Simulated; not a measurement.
# Sr4Ir8, r2SCAN: a self-consistent calculation at fixed positions

Program: an electronic-structure code (development build), plane waves with its own PAW datasets. The cell is a slab in vacuum. It was generated, and needn't be a real material.

## Input

Lengths are in Å, energies in eV and positions fractional. Keys for the starting density, mixing and convergence are left out.

```yaml
crystal:
  lattice:
    - [5.771889, 0.0, 0.0]
    - [-2.913085, 9.367718, 0.0]
    - [0.0, 0.0, 16.951856]
  atoms:
    - { symbol: Sr, position: [0.164142, 0.611159, 0.127504] }
    - { symbol: Sr, position: [0.574909, 0.180825, 0.264016] }
    - { symbol: Sr, position: [0.39239, 0.98533, 0.101785] }
    - { symbol: Sr, position: [0.681453, 0.540028, 0.229453] }
    - { symbol: Ir, position: [0.740455, 0.598379, 0.00827] }
    - { symbol: Ir, position: [0.891551, 0.066699, 0.190865] }
    - { symbol: Ir, position: [0.285288, 0.285322, 0.095562] }
    - { symbol: Ir, position: [0.549594, 0.842838, 0.226324] }
    - { symbol: Ir, position: [0.78384, 0.774283, 0.09881] }
    - { symbol: Ir, position: [0.074245, 0.391992, 0.240453] }
    - { symbol: Ir, position: [0.805933, 0.293217, 0.090793] }
    - { symbol: Ir, position: [0.0828, 0.843439, 0.248095] }
kpoints:
  mp_grid: { grid: [3, 2, 1], shift: [0.0, 0.0, 0.0] }
magnetization:
  spin_polarized: false
scf:
  occupations: { method: fermi_dirac }
  lower_state_search: "off"
hamiltonian:
  pseudopotentials: { kind: paw }
  xc: r2scan
basis:
  ecutwfc: 500
```

## Result

- Free energy: -109796.0195 eV per cell, -9149.6683 eV per atom (its zero depends on the PAW datasets)
- Energy extrapolated to zero smearing: -109795.7530 eV per cell
- Valence electrons: 176
- k-points at the start of the run: 4
- Spin: not polarised

Electrons near each atom are the smooth valence density's integral over a sphere (radii in Å: Sr 1.40, Ir 1.40). The spheres may overlap, only waves up to 11 Å⁻¹ are summed, and the values aren't ionic charges.

| Atom | Electrons |
|---|---|
| Sr 1 | 8.16 |
| Sr 2 | 8.13 |
| Sr 3 | 8.11 |
| Sr 4 | 8.08 |
| Ir 5 | 15.82 |
| Ir 6 | 15.76 |
| Ir 7 | 15.53 |
| Ir 8 | 15.86 |
| Ir 9 | 15.96 |
| Ir 10 | 15.76 |
| Ir 11 | 15.57 |
| Ir 12 | 15.68 |

Long-wave Fourier components of the smooth valence density, as its integral over the cell times exp(-iG·r), in electrons:

| h k l | d, Å | Re | Im |
|---|---|---|---|
| 0 0 1 | 16.952 | 82.8 | -126 |
| 0 1 0 | 9.368 | -1.45 | 4.98 |
| 0 0 2 | 8.476 | -40.3 | -81.6 |
| 0 1 1 | 8.199 | -8.77 | -9.79 |
| 0 1 -1 | 8.199 | -12.3 | 11.5 |
| 0 1 2 | 6.285 | -28.0 | -6.67 |
| 0 1 -2 | 6.285 | -16.6 | 0.27 |
| 0 0 3 | 5.651 | -27.2 | 5.87 |
| 1 -1 0 | 5.521 | 6.53 | 2.69 |
| 1 0 0 | 5.511 | 15.4 | 26.7 |
| 1 -1 1 | 5.249 | 25.8 | -1.90 |
| 1 -1 -1 | 5.249 | 0.24 | -9.07 |
| 1 0 1 | 5.242 | 14.2 | 6.73 |
| 1 0 -1 | 5.242 | -5.76 | 35.5 |

This state isn't known to be the ground state.
